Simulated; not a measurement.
# SnLiPd2, a composed functional: a self-consistent calculation at fixed positions

Program: an electronic-structure code (development build), plane waves with its own PAW datasets. The cell is strained, with displaced atoms. It was generated, and needn't be a real material.

## Input

Lengths are in Å, energies in eV and positions fractional. Keys for the starting density, mixing and convergence are left out.

```yaml
crystal:
  lattice:
    - [-7.0e-06, 2.990027, 3.02242]
    - [3.045315, -0.018135, 3.040548]
    - [3.0885, 3.051341, -0.061321]
  atoms:
    - { symbol: Sn, position: [0.992751, 0.967109, 0.009351] }
    - { symbol: Li, position: [0.454263, 0.519777, 0.504483] }
    - { symbol: Pd, position: [0.257092, 0.266961, 0.245912], spin: 1.0 }
    - { symbol: Pd, position: [0.727961, 0.769762, 0.756276], spin: 1.0 }
kpoints:
  mp_grid: { grid: [3, 3, 3], shift: [0, 0, 0] }
magnetization:
  spin_polarized: true
scf:
  occupations: { method: fermi_dirac }
hamiltonian:
  pseudopotentials: { kind: paw }
  xc:
    exchange: hjs_pbesol
    correlation: pbesol
    exx: { coeff: 0.183, omega: 0.231 }
basis:
  ecutwfc: 420
```

## Result

The hybrid ran on the mesh above. Its free energy and density were then corrected to a 5×5×5 mesh, by adding the change that a PBEsol run showed between the two meshes.

- Free energy: -20016.8323 eV per cell, -5004.2081 eV per atom (its zero depends on the PAW datasets)
- Valence electrons: 53
- k-points at the start of the run: 14
- Spin: collinear, with every site's spin moment under 0.01 μB

Electrons near each atom are the smooth valence density's integral over a sphere (radii in Å: Sn 1.40, Li 1.40, Pd 1.40). The spheres may overlap, only waves up to 11 Å⁻¹ are summed, and the values aren't ionic charges.

| Atom | Electrons |
|---|---|
| Sn 1 | 12.66 |
| Li 2 | 3.24 |
| Pd 3 | 17.57 |
| Pd 4 | 17.56 |

Long-wave Fourier components of the smooth valence density, as its integral over the cell times exp(-iG·r), in electrons:

| h k l | d, Å | Re | Im |
|---|---|---|---|
| 0 0 1 | 3.589 | 8.10 | -0.49 |
| 0 1 0 | 3.522 | 7.19 | 2.11 |
| 1 1 1 | 3.494 | 8.25 | 1.37 |
| 1 0 0 | 3.494 | 4.80 | -0.28 |
| 0 1 1 | 3.067 | -13.5 | 3.86 |
| 1 1 0 | 3.061 | -13.7 | 4.05 |
| 1 0 1 | 3.029 | -13.4 | -0.56 |
| 1 0 -1 | 2.182 | 23.8 | 1.98 |
| 0 1 -1 | 2.182 | 23.8 | -0.44 |
| 1 1 2 | 2.170 | 23.8 | -0.42 |
| 1 2 1 | 2.152 | 22.9 | -0.87 |
| 1 -1 0 | 2.140 | 23.0 | 2.33 |
| 2 1 1 | 2.126 | 22.9 | 1.50 |
| 1 1 -1 | 1.867 | 1.56 | 1.29 |

This state isn't known to be the ground state.
